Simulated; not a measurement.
# TiC, PBEsol +U with spin-orbit coupling: a self-consistent calculation at fixed positions

Program: an electronic-structure code (development build), plane waves with its own PAW datasets. The cell is a known structure type with other elements put in, at an estimated volume. It was generated, and needn't be a real material.

## Input

Lengths are in Å, energies in eV and positions fractional. Keys for the starting density, mixing and convergence are left out.

```yaml
crystal:
  lattice:
    - [0.0, 2.320405, 2.320405]
    - [2.320405, 0.0, 2.320405]
    - [2.320405, 2.320405, 0.0]
  atoms:
    - { symbol: Ti, position: [0.0, 0.0, 0.0], spin: 1, spin_axis: [0.0, 0.70711, 0.70711] }
    - { symbol: C, position: [0.5, 0.5, 0.5] }
kpoints:
  mp_grid: { grid: [7, 7, 7], shift: [0.0, 0.0, 0.0] }
magnetization:
  noncollinear: true
  spin_orbit: true
scf:
  occupations: { method: gaussian, width: 0.0118 }
hamiltonian:
  pseudopotentials: { kind: paw_fr }
  xc: pbesol
  hubbard:
    projectors: all-electron-ortho-atomic
    sites: [{ species: Ti, l: d, u_eff: 1.85 }]
basis:
  ecutwfc: 420
```

## Result

- Free energy: -2719.9773 eV per cell, -1359.9886 eV per atom (its zero depends on the PAW datasets)
- Energy extrapolated to zero smearing: -2719.9772 eV per cell
- Valence electrons: 16
- k-points at the start of the run: 64
- Spin: spinor wavefunctions, with every site's spin moment under 0.01 μB

Electrons near each atom are the smooth valence density's integral over a sphere (radii in Å: Ti 1.40, C 1.06). The spheres may overlap, only waves up to 11 Å⁻¹ are summed, and the values aren't ionic charges.

| Atom | Electrons |
|---|---|
| Ti 1 | 10.89 |
| C 2 | 3.64 |

Eigenvalues of the Hubbard occupation matrices (spin and orbital together):

- Ti 1 3d: 0.18 0.18 0.19 0.19 0.19 0.19 0.36 0.36 0.36 0.36

Long-wave Fourier components of the smooth valence density, as its integral over the cell times exp(-iG·r), in electrons:

| h k l | d, Å | Re | Im |
|---|---|---|---|
| 0 0 1 | 2.679 | 4.46 | 0.00 |
| 0 1 0 | 2.679 | 4.46 | 0.00 |
| 1 0 0 | 2.679 | 4.46 | 0.00 |
| 1 1 1 | 2.679 | 4.46 | 0.00 |
| 0 1 1 | 2.320 | 7.28 | 0.00 |
| 1 0 1 | 2.320 | 7.28 | 0.00 |
| 1 1 0 | 2.320 | 7.28 | 0.00 |
| 1 2 1 | 1.641 | 4.12 | 0.00 |
| 2 1 1 | 1.641 | 4.12 | 0.00 |
| 0 1 -1 | 1.641 | 4.12 | 0.00 |
| 1 0 -1 | 1.641 | 4.12 | 0.00 |
| 1 1 2 | 1.641 | 4.12 | 0.00 |
| 1 -1 0 | 1.641 | 4.12 | 0.00 |
| 0 1 2 | 1.399 | 2.30 | 0.00 |

This state isn't known to be the ground state.
